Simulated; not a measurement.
# CsCdBrCl2, PBE: a self-consistent calculation at fixed positions

Program: an electronic-structure code (development build), plane waves with its own PAW datasets. The cell is a crystal's, with a point defect. It was generated, and needn't be a real material.

## Input

Lengths are in Å, energies in eV and positions fractional. Keys for the starting density, mixing and convergence are left out.

```yaml
crystal:
  lattice:
    - [5.452315, -0.061322, 0.023755]
    - [-0.061322, 5.383358, 0.039732]
    - [0.023755, 0.039732, 5.358588]
  atoms:
    - { symbol: Cs, position: [0.958192, 0.010492, 0.955304] }
    - { symbol: Cd, position: [0.499277, 0.47104, 0.496088] }
    - { symbol: Br, position: [0.064922, 0.551408, 0.496177] }
    - { symbol: Cl, position: [0.467519, 0.010406, 0.499612] }
    - { symbol: Cl, position: [0.483998, 0.472154, 0.957928] }
kpoints:
  mp_grid: { grid: [4, 4, 4], shift: [0.5, 0.5, 0.0] }
magnetization:
  spin_polarized: false
scf:
  occupations: { method: fermi_dirac }
  lower_state_search: "off"
hamiltonian:
  pseudopotentials: { kind: paw }
  xc: pbe
basis:
  ecutwfc: 420
```

## Result

- Free energy: -18873.7361 eV per cell, -3774.7472 eV per atom (its zero depends on the PAW datasets)
- Energy extrapolated to zero smearing: -18873.7361 eV per cell
- Valence electrons: 50
- k-points at the start of the run: 32
- Spin: not polarised

Electrons near each atom are the smooth valence density's integral over a sphere (radii in Å: Cs 1.40, Cd 1.40, Br 1.40, Cl 1.28). The spheres may overlap, only waves up to 11 Å⁻¹ are summed, and the values aren't ionic charges.

| Atom | Electrons |
|---|---|
| Cs 1 | 6.68 |
| Cd 2 | 18.70 |
| Br 3 | 6.18 |
| Cl 4 | 6.22 |
| Cl 5 | 6.23 |

Long-wave Fourier components of the smooth valence density, as its integral over the cell times exp(-iG·r), in electrons:

| h k l | d, Å | Re | Im |
|---|---|---|---|
| 1 0 0 | 5.451 | -17.7 | -2.42 |
| 0 1 0 | 5.382 | -15.9 | -3.21 |
| 0 0 1 | 5.358 | -16.9 | 2.64 |
| 1 -1 0 | 3.874 | 15.3 | -2.51 |
| 1 0 1 | 3.839 | 15.4 | 3.59 |
| 0 1 1 | 3.826 | 14.3 | 1.19 |
| 1 0 -1 | 3.804 | 15.9 | 3.05 |
| 1 1 0 | 3.787 | 16.0 | 7.06 |
| 0 1 -1 | 3.769 | 13.7 | 0.30 |
| 1 -1 -1 | 3.146 | 0.04 | 2.29 |
| 1 -1 1 | 3.133 | -0.55 | 5.49 |
| 1 1 1 | 3.117 | -1.33 | -1.00 |
| 1 1 -1 | 3.068 | -0.87 | -4.05 |
| 2 0 0 | 2.725 | 22.0 | 1.36 |

This state isn't known to be the ground state.
